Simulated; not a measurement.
# Sr4H8, PBE: a self-consistent calculation at fixed positions

Program: an electronic-structure code (development build), plane waves with its own PAW datasets. The cell is a known structure type with other elements put in, then strained and with its atoms displaced. It was generated, and needn't be a real material.

## Input

Lengths are in Å, energies in eV and positions fractional. Keys for the starting density, mixing and convergence are left out.

```yaml
crystal:
  lattice:
    - [6.049689, -0.054371, -0.013199]
    - [-0.032809, 3.792407, -0.050531]
    - [-0.015109, -0.09586, 7.028049]
  atoms:
    - { symbol: Sr, position: [0.245674, 0.280198, 0.383648] }
    - { symbol: Sr, position: [0.232374, 0.721524, 0.897358] }
    - { symbol: Sr, position: [0.75514, 0.23974, 0.113041] }
    - { symbol: Sr, position: [0.709392, 0.735838, 0.609066] }
    - { symbol: H, position: [0.12406, 0.319319, 0.083566] }
    - { symbol: H, position: [0.332548, 0.736207, 0.52266] }
    - { symbol: H, position: [0.617327, 0.230632, 0.42248] }
    - { symbol: H, position: [0.833201, 0.744767, 0.895028] }
    - { symbol: H, position: [0.007893, 0.223075, 0.655574] }
    - { symbol: H, position: [0.448122, 0.764311, 0.202774] }
    - { symbol: H, position: [0.546175, 0.259501, 0.80728] }
    - { symbol: H, position: [0.959808, 0.82859, 0.348478] }
kpoints:
  mp_grid: { grid: [3, 5, 3], shift: [0.0, 0.0, 0.5] }
magnetization:
  spin_polarized: false
scf:
  occupations: { method: fermi_dirac }
  lower_state_search: "off"
hamiltonian:
  pseudopotentials: { kind: paw }
  xc: pbe
basis:
  ecutwfc: 420
```

## Result

- Free energy: -14309.0034 eV per cell, -1192.4170 eV per atom (its zero depends on the PAW datasets)
- Energy extrapolated to zero smearing: -14309.0034 eV per cell
- Valence electrons: 48
- k-points at the start of the run: 23
- Spin: not polarised

Electrons near each atom are the smooth valence density's integral over a sphere (radii in Å: Sr 1.40, H 0.66). The spheres may overlap, only waves up to 11 Å⁻¹ are summed, and the values aren't ionic charges.

| Atom | Electrons |
|---|---|
| Sr 1 | 8.20 |
| Sr 2 | 8.07 |
| Sr 3 | 8.09 |
| Sr 4 | 8.14 |
| H 5 | 0.71 |
| H 6 | 0.70 |
| H 7 | 0.69 |
| H 8 | 0.69 |
| H 9 | 0.63 |
| H 10 | 0.63 |
| H 11 | 0.64 |
| H 12 | 0.64 |

Long-wave Fourier components of the smooth valence density, as the integral over the cell of the density times exp(-iG·r), in electrons:

| h k l | d, Å | Re | Im |
|---|---|---|---|
| 0 0 1 | 7.026 | -0.52 | -0.95 |
| 1 0 0 | 6.049 | -0.60 | -0.06 |
| 1 0 -1 | 4.595 | 3.47 | 0.61 |
| 1 0 1 | 4.574 | 1.43 | -0.62 |
| 0 1 0 | 3.791 | -2.06 | -0.03 |
| 0 0 2 | 3.513 | 4.13 | 0.61 |
| 0 1 -1 | 3.375 | 11.8 | 0.48 |
| 0 1 1 | 3.299 | -11.7 | -0.81 |
| 1 -1 0 | 3.238 | -0.22 | 3.22 |
| 1 1 0 | 3.187 | 0.63 | 1.08 |
| 1 0 -2 | 3.044 | -15.7 | -1.74 |
| 1 0 2 | 3.032 | 16.1 | 0.39 |
| 2 0 0 | 3.025 | -16.1 | -3.17 |
| 1 -1 1 | 2.964 | -11.6 | -0.15 |

This state isn't known to be the ground state.
